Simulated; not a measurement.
# Ag4Y2In2, a composed functional: a self-consistent calculation at fixed positions

Program: an electronic-structure code (development build), plane waves with its own PAW datasets. The cell is disordered. It was generated, and needn't be a real material.

## Input

Lengths are in Å, energies in eV and positions fractional. Keys for the starting density, mixing and convergence are left out.

```yaml
crystal:
  lattice:
    - [6.200454, 0.502008, 0.556696]
    - [0.68237, 6.183277, -0.4265]
    - [-0.617374, -1.112358, 4.788314]
  atoms:
    - { symbol: Ag, position: [0.908549, 0.270493, 0.723001] }
    - { symbol: Ag, position: [0.154506, 0.137508, 0.245304] }
    - { symbol: Ag, position: [0.458796, 0.440291, 0.484214] }
    - { symbol: Ag, position: [0.696852, 0.013831, 0.282856] }
    - { symbol: "Y", position: [0.975529, 0.794348, 0.766595] }
    - { symbol: "Y", position: [0.447201, 0.942603, 0.738463] }
    - { symbol: In, position: [0.269352, 0.438662, 0.9619] }
    - { symbol: In, position: [0.768856, 0.562279, 0.229174] }
kpoints:
  mp_grid: { grid: [3, 3, 4], shift: [0.0, 0.5, 0.5] }
magnetization:
  spin_polarized: false
scf:
  occupations: { method: gaussian, width: 0.0123 }
  lower_state_search: "off"
hamiltonian:
  pseudopotentials: { kind: paw }
  xc: { exchange: r2scan, correlation: pbe }
basis:
  ecutwfc: 500
```

## Result

- Free energy: -49355.1641 eV per cell, -6169.3955 eV per atom (its zero depends on the PAW datasets)
- Energy extrapolated to zero smearing: -49355.1635 eV per cell
- Valence electrons: 124
- k-points at the start of the run: 18
- Spin: not polarised

Electrons near each atom are the smooth valence density's integral over a sphere (radii in Å: Ag 1.40, Y 1.40, In 1.40). The spheres may overlap, only waves up to 11 Å⁻¹ are summed, and the values aren't ionic charges.

| Atom | Electrons |
|---|---|
| Ag 1 | 18.18 |
| Ag 2 | 18.11 |
| Ag 3 | 18.19 |
| Ag 4 | 18.22 |
| Y 5 | 8.90 |
| Y 6 | 8.87 |
| In 7 | 11.58 |
| In 8 | 11.54 |

Long-wave Fourier components of the smooth valence density, as the integral over the cell of the density times exp(-iG·r), in electrons:

| h k l | d, Å | Re | Im |
|---|---|---|---|
| 1 0 0 | 6.141 | 2.20 | 5.42 |
| 0 1 0 | 5.853 | 0.06 | -25.8 |
| 0 0 1 | 4.723 | -9.83 | -9.66 |
| 1 1 0 | 4.661 | -0.87 | -1.18 |
| 0 1 -1 | 4.365 | 5.07 | 15.7 |
| 1 -1 0 | 3.911 | 16.9 | 14.8 |
| 1 1 -1 | 3.799 | -15.9 | -13.1 |
| 1 0 -1 | 3.744 | 7.99 | -16.9 |
| 1 0 1 | 3.743 | 18.6 | 0.71 |
| 1 -1 1 | 3.357 | -9.90 | -20.2 |
| 0 1 1 | 3.235 | -0.49 | -4.90 |
| 2 0 0 | 3.071 | -4.23 | 6.69 |
| 1 1 1 | 2.982 | -10.8 | 9.10 |
| 2 1 0 | 2.937 | -3.54 | -21.2 |

This state isn't known to be the ground state.
